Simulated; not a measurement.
# O6Ti2Fe2, PBE: a self-consistent calculation at fixed positions

Program: an electronic-structure code (development build), plane waves with its own PAW datasets. The cell is strained, with displaced atoms. It was generated, and needn't be a real material.

## Input

Lengths are in Å, energies in eV and positions fractional. Keys for the starting density, mixing and convergence are left out.

```yaml
crystal:
  lattice:
    - [2.463911, -1.856561, -4.302717]
    - [0.021833, 2.866453, -4.154834]
    - [3.1296, 1.75556, 4.205178]
  atoms:
    - { symbol: O, position: [0.549943, 0.961795, 0.735379] }
    - { symbol: O, position: [0.249984, 0.560982, 0.762392] }
    - { symbol: O, position: [0.964028, 0.249229, 0.7481] }
    - { symbol: O, position: [0.44719, 0.04195, 0.259546] }
    - { symbol: O, position: [0.751194, 0.451125, 0.227887] }
    - { symbol: O, position: [0.040397, 0.768093, 0.273851] }
    - { symbol: Ti, position: [0.142112, 0.148529, 0.442985] }
    - { symbol: Ti, position: [0.846797, 0.859964, 0.578617] }
    - { symbol: Fe, position: [0.376406, 0.348056, 0.08258] }
    - { symbol: Fe, position: [0.645915, 0.648109, 0.925892] }
kpoints:
  mp_grid: { grid: [4, 4, 4], shift: [0.0, 0.0, 0.5] }
magnetization:
  spin_polarized: false
scf:
  occupations: { method: fermi_dirac }
  lower_state_search: "off"
hamiltonian:
  pseudopotentials: { kind: paw }
  xc: pbe
basis:
  ecutwfc: 420
```

## Result

- Free energy: -17368.5413 eV per cell, -1736.8541 eV per atom (its zero depends on the PAW datasets)
- Energy extrapolated to zero smearing: -17368.3698 eV per cell
- Valence electrons: 92
- k-points at the start of the run: 32
- Spin: not polarised

Electrons near each atom are the smooth valence density's integral over a sphere (radii in Å: O 0.95, Ti 1.40, Fe 1.40). The spheres may overlap, only waves up to 11 Å⁻¹ are summed, and the values aren't ionic charges.

| Atom | Electrons |
|---|---|
| O 1 | 5.71 |
| O 2 | 5.65 |
| O 3 | 5.65 |
| O 4 | 5.65 |
| O 5 | 5.65 |
| O 6 | 5.64 |
| Ti 7 | 11.36 |
| Ti 8 | 11.39 |
| Fe 9 | 15.62 |
| Fe 10 | 15.67 |

Long-wave Fourier components of the smooth valence density, as its integral over the cell times exp(-iG·r), in electrons:

| h k l | d, Å | Re | Im |
|---|---|---|---|
| 0 0 1 | 4.686 | 6.50 | 0.58 |
| 1 0 0 | 4.415 | -6.54 | 1.36 |
| 0 1 0 | 4.264 | -3.65 | -0.25 |
| 1 1 -1 | 4.217 | -4.49 | 0.60 |
| 1 0 -1 | 3.910 | -14.1 | 0.28 |
| 1 1 0 | 3.759 | -13.4 | -0.01 |
| 0 1 -1 | 3.730 | -13.2 | -0.63 |
| 1 0 1 | 2.792 | -28.5 | 2.77 |
| 0 1 1 | 2.782 | -29.6 | 0.37 |
| 1 1 -2 | 2.745 | -26.0 | -1.88 |
| 1 -1 0 | 2.655 | 22.7 | -1.23 |
| 2 1 -1 | 2.643 | 20.9 | -0.45 |
| 1 2 -1 | 2.524 | 23.2 | 1.11 |
| 1 0 -2 | 2.421 | 0.29 | -1.49 |

This state isn't known to be the ground state.
